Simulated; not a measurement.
# Ge2P6Hg2, PBE: a self-consistent calculation at fixed positions

Program: an electronic-structure code (development build), plane waves with its own PAW datasets. The cell is a known structure type with other elements put in, at an estimated volume. It was generated, and needn't be a real material.

## Input

Lengths are in Å, energies in eV and positions fractional. Keys for the starting density, mixing and convergence are left out.

```yaml
crystal:
  lattice:
    - [6.946136, 0.0, 0.0]
    - [0.0, 6.035695, 0.0]
    - [-1.418923, 0.0, 4.839799]
  atoms:
    - { symbol: Ge, position: [0.1205, 0.25, 0.0738] }
    - { symbol: Ge, position: [0.8795, 0.75, 0.9262] }
    - { symbol: P, position: [0.1256, 0.25, 0.6761] }
    - { symbol: P, position: [0.8744, 0.75, 0.3239] }
    - { symbol: P, position: [0.3233, 0.0062, 0.1878] }
    - { symbol: P, position: [0.6767, 0.5062, 0.8122] }
    - { symbol: P, position: [0.6767, 0.9938, 0.8122] }
    - { symbol: P, position: [0.3233, 0.4938, 0.1878] }
    - { symbol: Hg, position: [0.7057, 0.25, 0.3257] }
    - { symbol: Hg, position: [0.2943, 0.75, 0.6743] }
kpoints:
  mp_grid: { grid: [3, 3, 4], shift: [0.0, 0.5, 0.0] }
magnetization:
  spin_polarized: false
scf:
  occupations: { method: fermi_dirac, width: 0.0273 }
  lower_state_search: "off"
hamiltonian:
  pseudopotentials: { kind: paw }
  xc: pbe
basis:
  ecutwfc: 420
```

## Result

- Free energy: -40738.7733 eV per cell, -4073.8773 eV per atom (its zero depends on the PAW datasets)
- Energy extrapolated to zero smearing: -40738.7669 eV per cell
- Valence electrons: 98
- k-points at the start of the run: 14
- Spin: not polarised

Electrons near each atom are the smooth valence density's integral over a sphere (radii in Å: Ge 1.40, P 1.39, Hg 1.40). The spheres may overlap, only waves up to 11 Å⁻¹ are summed, and the values aren't ionic charges.

| Atom | Electrons |
|---|---|
| Ge 1 | 14.09 |
| Ge 2 | 14.09 |
| P 3 | 4.52 |
| P 4 | 4.52 |
| P 5 | 4.55 |
| P 6 | 4.55 |
| P 7 | 4.55 |
| P 8 | 4.55 |
| Hg 9 | 18.46 |
| Hg 10 | 18.46 |

Long-wave Fourier components of the smooth valence density, as its integral over the cell times exp(-iG·r), in electrons:

| h k l | d, Å | Re | Im |
|---|---|---|---|
| 1 0 0 | 6.666 | 7.16 | 0.00 |
| 0 0 1 | 4.840 | 8.22 | 0.00 |
| 1 0 -1 | 4.576 | 1.13 | 0.00 |
| 1 1 0 | 4.474 | 9.80 | 0.00 |
| 1 -1 0 | 4.474 | -9.80 | 0.00 |
| 0 1 1 | 3.776 | -31.4 | 0.00 |
| 0 1 -1 | 3.776 | 31.4 | 0.00 |
| 1 1 -1 | 3.646 | -27.7 | 0.00 |
| 1 -1 -1 | 3.646 | 27.7 | 0.00 |
| 1 0 1 | 3.479 | 26.8 | 0.00 |
| 2 0 0 | 3.333 | -27.1 | 0.00 |
| 2 0 -1 | 3.197 | 21.4 | 0.00 |
| 0 2 0 | 3.018 | -41.0 | 0.00 |
| 1 1 1 | 3.014 | -19.8 | 0.00 |

This state isn't known to be the ground state.
